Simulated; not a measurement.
# CeIr2I, BLYP: a self-consistent calculation at fixed positions

Program: an electronic-structure code (development build), plane waves with its own PAW datasets. The cell is disordered. It was generated, and needn't be a real material.

## Input

Lengths are in Å, energies in eV and positions fractional. Keys for the starting density, mixing and convergence are left out.

```yaml
crystal:
  lattice:
    - [4.777693, 0.087232, -0.316346]
    - [0.104767, 4.594937, -0.602856]
    - [0.342077, 0.419022, 5.84769]
  symmetry: { detect: false, time_reversal: true }
  atoms:
    - { symbol: Ce, position: [0.475264, 0.26579, 0.464375], spin: 1.0 }
    - { symbol: Ir, position: [0.991694, 0.793633, 0.609902], spin: 1.0 }
    - { symbol: Ir, position: [0.495812, 0.756346, 0.913327], spin: 1.0 }
    - { symbol: I, position: [0.981472, 0.080066, 0.079947] }
kpoints:
  mp_grid: { grid: [4, 4, 3], shift: [0.5, 0.0, 0.5] }
magnetization:
  spin_polarized: true
scf:
  occupations: { method: gaussian, width: 0.0375 }
  lower_state_search: standard
hamiltonian:
  pseudopotentials: { kind: paw }
  xc: blyp
basis:
  ecutwfc: 420
```

## Result

- Free energy: -38044.9079 eV per cell, -9511.2270 eV per atom (its zero depends on the PAW datasets)
- Energy extrapolated to zero smearing: -38044.9056 eV per cell
- Valence electrons: 63
- k-points at the start of the run: 24
- Spin: collinear
- Total spin moment of the cell: about 1.0 μB

Electrons near each atom are the smooth valence density's integral over a sphere (radii in Å: Ce 1.40, Ir 1.40, I 1.40). The spheres may overlap, only waves up to 11 Å⁻¹ are summed, and the values aren't ionic charges. The spin moments are the program's own, from other spheres that don't overlap.

| Atom | Electrons | Spin moment, μB |
|---|---|---|
| Ce 1 | 9.17 | 0.96 |
| Ir 2 | 15.59 | -0.10 |
| Ir 3 | 15.57 | 0.01 |
| I 4 | 15.02 | 0.01 |

Long-wave Fourier components of the smooth valence density, as its integral over the cell times exp(-iG·r), in electrons:

| h k l | d, Å | Re | Im |
|---|---|---|---|
| 0 0 1 | 5.863 | 5.21 | 8.07 |
| 1 0 0 | 4.783 | 5.70 | 0.70 |
| 0 1 0 | 4.622 | 15.0 | 12.4 |
| 0 1 -1 | 3.735 | 25.1 | 4.84 |
| 1 0 -1 | 3.713 | -3.41 | 4.39 |
| 1 0 1 | 3.700 | -2.95 | -1.62 |
| 0 1 1 | 3.533 | -9.59 | -0.53 |
| 1 1 0 | 3.408 | 12.3 | 0.97 |
| 1 -1 0 | 3.245 | 12.7 | 1.86 |
| 1 1 -1 | 3.006 | 8.40 | -20.7 |
| 0 0 2 | 2.932 | 15.6 | -7.41 |
| 1 1 1 | 2.891 | 4.62 | -25.8 |
| 1 -1 1 | 2.886 | 5.54 | 21.7 |
| 1 -1 -1 | 2.795 | 0.40 | 25.6 |

This state isn't known to be the ground state. An open f shell has many self-consistent states, and a run often ends in a higher one.
